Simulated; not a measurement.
# Ru2Si2Ir, r2SCAN: a self-consistent calculation at fixed positions

Program: an electronic-structure code (development build), plane waves with its own PAW datasets. The cell is a known structure type with other elements put in, then strained and with its atoms displaced. It was generated, and needn't be a real material.

## Input

Lengths are in Å, energies in eV and positions fractional. Keys for the starting density, mixing and convergence are left out.

```yaml
crystal:
  lattice:
    - [0.024784, 3.936645, 0.0195]
    - [3.926571, 0.024784, 0.015477]
    - [1.957692, 1.958054, -4.55306]
  atoms:
    - { symbol: Ru, position: [0.707472, 0.230795, 0.528455] }
    - { symbol: Ru, position: [0.271673, 0.728124, 0.527689] }
    - { symbol: Si, position: [0.437029, 0.392714, 0.235882] }
    - { symbol: Si, position: [0.569933, 0.633478, 0.758297] }
    - { symbol: Ir, position: [0.037054, 0.972283, 0.997567] }
kpoints:
  mp_grid: { grid: [5, 5, 4], shift: [0.5, 0.0, 0.5] }
magnetization:
  spin_polarized: false
scf:
  occupations: { method: cold, width: 0.0257 }
  lower_state_search: "off"
hamiltonian:
  pseudopotentials: { kind: paw }
  xc: r2scan
basis:
  ecutwfc: 500
```

## Result

- Free energy: -25005.4709 eV per cell, -5001.0942 eV per atom (its zero depends on the PAW datasets)
- Energy extrapolated to zero smearing: -25005.4707 eV per cell
- Valence electrons: 57
- k-points at the start of the run: 50
- Spin: not polarised

Electrons near each atom are the smooth valence density's integral over a sphere (radii in Å: Ru 1.40, Si 1.40, Ir 1.40). The spheres may overlap, only waves up to 11 Å⁻¹ are summed, and the values aren't ionic charges.

| Atom | Electrons |
|---|---|
| Ru 1 | 15.85 |
| Ru 2 | 15.88 |
| Si 3 | 4.33 |
| Si 4 | 5.34 |
| Ir 5 | 15.72 |

Long-wave Fourier components of the smooth valence density, as its integral over the cell times exp(-iG·r), in electrons:

| h k l | d, Å | Re | Im |
|---|---|---|---|
| 0 0 1 | 4.570 | -11.4 | 4.73 |
| 1 0 0 | 3.628 | 3.66 | -2.94 |
| 0 1 0 | 3.618 | 8.85 | 2.24 |
| 1 0 1 | 3.602 | 14.3 | -3.03 |
| 0 1 1 | 3.597 | 9.18 | 2.32 |
| 1 1 1 | 2.797 | -6.88 | -0.87 |
| 1 -1 0 | 2.763 | -7.49 | -2.39 |
| 1 0 -1 | 2.421 | 11.0 | -1.15 |
| 0 1 -1 | 2.416 | 8.38 | 1.19 |
| 1 1 0 | 2.399 | 22.6 | 2.38 |
| 0 1 2 | 2.398 | 7.91 | 1.57 |
| 1 0 2 | 2.398 | 5.34 | -0.65 |
| 1 1 2 | 2.373 | 21.6 | -2.44 |
| 1 -1 -1 | 2.366 | 21.6 | -1.48 |

This state isn't known to be the ground state.
